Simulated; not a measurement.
# Cu2Br2, PBE: a self-consistent calculation at fixed positions

Program: an electronic-structure code (development build), plane waves with its own PAW datasets. The cell is a crystal's, with a point defect. It was generated, and needn't be a real material.

## Input

Lengths are in Å, energies in eV and positions fractional. Keys for the starting density, mixing and convergence are left out.

```yaml
crystal:
  lattice:
    - [-2.854365, 5.707347, 2.853682]
    - [2.853114, -0.000218, 2.852867]
    - [2.853197, 2.85324, -0.000301]
  atoms:
    - { symbol: Cu, position: [0.9738, 0.935523, 0.000137] }
    - { symbol: Br, position: [0.532892, 0.53825, 0.993444] }
    - { symbol: Br, position: [0.107134, 0.362164, 0.317195] }
    - { symbol: Cu, position: [0.591449, 0.930387, 0.262145] }
kpoints:
  mp_grid: { grid: [3, 5, 6], shift: [0.5, 0.0, 0.0] }
magnetization:
  spin_polarized: false
scf:
  occupations: { method: fermi_dirac }
  lower_state_search: "off"
hamiltonian:
  pseudopotentials: { kind: paw }
  xc: pbe
basis:
  ecutwfc: 420
```

## Result

- Free energy: -18816.5337 eV per cell, -4704.1334 eV per atom (its zero depends on the PAW datasets)
- Energy extrapolated to zero smearing: -18816.5333 eV per cell
- Valence electrons: 52
- k-points at the start of the run: 46
- Spin: not polarised

Electrons near each atom are the smooth valence density's integral over a sphere (radii in Å: Cu 1.40, Br 1.40). The spheres may overlap, only waves up to 11 Å⁻¹ are summed, and the values aren't ionic charges.

| Atom | Electrons |
|---|---|
| Cu 1 | 18.45 |
| Br 2 | 6.28 |
| Br 3 | 6.19 |
| Cu 4 | 18.60 |

Long-wave Fourier components of the smooth valence density, as its integral over the cell times exp(-iG·r), in electrons:

| h k l | d, Å | Re | Im |
|---|---|---|---|
| 1 0 0 | 6.591 | 1.55 | 10.2 |
| 1 0 1 | 3.441 | 17.8 | 13.7 |
| 0 1 1 | 3.441 | 14.6 | -4.43 |
| 0 1 0 | 3.441 | 22.3 | 10.7 |
| 2 0 0 | 3.295 | 24.3 | -13.5 |
| 0 0 1 | 3.295 | 15.9 | -18.0 |
| 1 -1 0 | 3.295 | 9.87 | 12.7 |
| 1 1 1 | 3.294 | 19.7 | 24.9 |
| 2 0 1 | 2.853 | -0.07 | -0.67 |
| 1 -1 -1 | 2.853 | 2.64 | -13.0 |
| 1 1 0 | 2.853 | -2.33 | 8.02 |
| 2 -1 0 | 2.619 | 12.6 | -12.6 |
| 1 0 -1 | 2.619 | 5.42 | -7.19 |
| 2 1 1 | 2.618 | 0.32 | 2.03 |

This state isn't known to be the ground state.
